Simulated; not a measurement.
# Ag8Se4, a composed functional: a self-consistent calculation at fixed positions

Program: an electronic-structure code (development build), plane waves with its own PAW datasets. The cell is a known structure type with other elements put in, at an estimated volume. It was generated, and needn't be a real material.

## Input

Lengths are in Å, energies in eV and positions fractional. Keys for the starting density, mixing and convergence are left out.

```yaml
crystal:
  lattice:
    - [7.811712, 0.0, 0.0]
    - [0.0, 4.325892, 0.0]
    - [3.057904, 0.0, 7.22874]
  atoms:
    - { symbol: Ag, position: [0.647, 0.152, 0.371] }
    - { symbol: Ag, position: [0.853, 0.652, 0.129] }
    - { symbol: Ag, position: [0.353, 0.848, 0.629] }
    - { symbol: Ag, position: [0.147, 0.348, 0.871] }
    - { symbol: Ag, position: [0.337, 0.837, 0.995] }
    - { symbol: Ag, position: [0.163, 0.337, 0.505] }
    - { symbol: Ag, position: [0.663, 0.163, 0.005] }
    - { symbol: Ag, position: [0.837, 0.663, 0.495] }
    - { symbol: Se, position: [0.029, 0.159, 0.243] }
    - { symbol: Se, position: [0.471, 0.659, 0.257] }
    - { symbol: Se, position: [0.971, 0.841, 0.757] }
    - { symbol: Se, position: [0.529, 0.341, 0.743] }
kpoints:
  mp_grid: { grid: [3, 4, 3], shift: [0.0, 0.5, 0.0] }
magnetization:
  spin_polarized: false
scf:
  occupations: { method: fermi_dirac }
  lower_state_search: "off"
hamiltonian:
  pseudopotentials: { kind: paw }
  xc: { exchange: { rpbe: 0.69, slater: 0.31 }, correlation: lyp }
basis:
  ecutwfc: 420
```

## Result

- Free energy: -82022.1831 eV per cell, -6835.1819 eV per atom (its zero depends on the PAW datasets)
- Energy extrapolated to zero smearing: -82022.1651 eV per cell
- Valence electrons: 216
- k-points at the start of the run: 10
- Spin: not polarised

Electrons near each atom are the smooth valence density's integral over a sphere (radii in Å: Ag 1.40, Se 1.40). The spheres may overlap, only waves up to 11 Å⁻¹ are summed, and the values aren't ionic charges.

| Atom | Electrons |
|---|---|
| Ag 1 | 18.06 |
| Ag 2 | 18.06 |
| Ag 3 | 18.06 |
| Ag 4 | 18.06 |
| Ag 5 | 17.97 |
| Ag 6 | 17.97 |
| Ag 7 | 17.97 |
| Ag 8 | 17.97 |
| Se 9 | 14.97 |
| Se 10 | 14.97 |
| Se 11 | 14.97 |
| Se 12 | 14.97 |

Long-wave Fourier components of the smooth valence density, as the integral over the cell of the density times exp(-iG·r), in electrons:

| h k l | d, Å | Re | Im |
|---|---|---|---|
| 1 0 1 | 6.527 | 26.5 | 0.00 |
| 1 0 -1 | 4.326 | -31.9 | 0.00 |
| 0 1 1 | 3.712 | 8.14 | 0.00 |
| 0 1 -1 | 3.712 | 8.14 | 0.00 |
| 1 1 0 | 3.707 | -9.49 | 0.00 |
| 1 -1 0 | 3.707 | -9.49 | 0.00 |
| 0 0 2 | 3.614 | 5.50 | 0.00 |
| 1 1 1 | 3.606 | -3.32 | 0.00 |
| 1 -1 1 | 3.606 | 3.32 | 0.00 |
| 2 0 0 | 3.597 | 3.63 | 0.00 |
| 2 0 2 | 3.263 | -19.5 | 0.00 |
| 1 1 -1 | 3.059 | 31.5 | 0.00 |
| 1 -1 -1 | 3.059 | -31.5 | 0.00 |
| 1 1 2 | 2.895 | -56.5 | 0.00 |

This state isn't known to be the ground state.
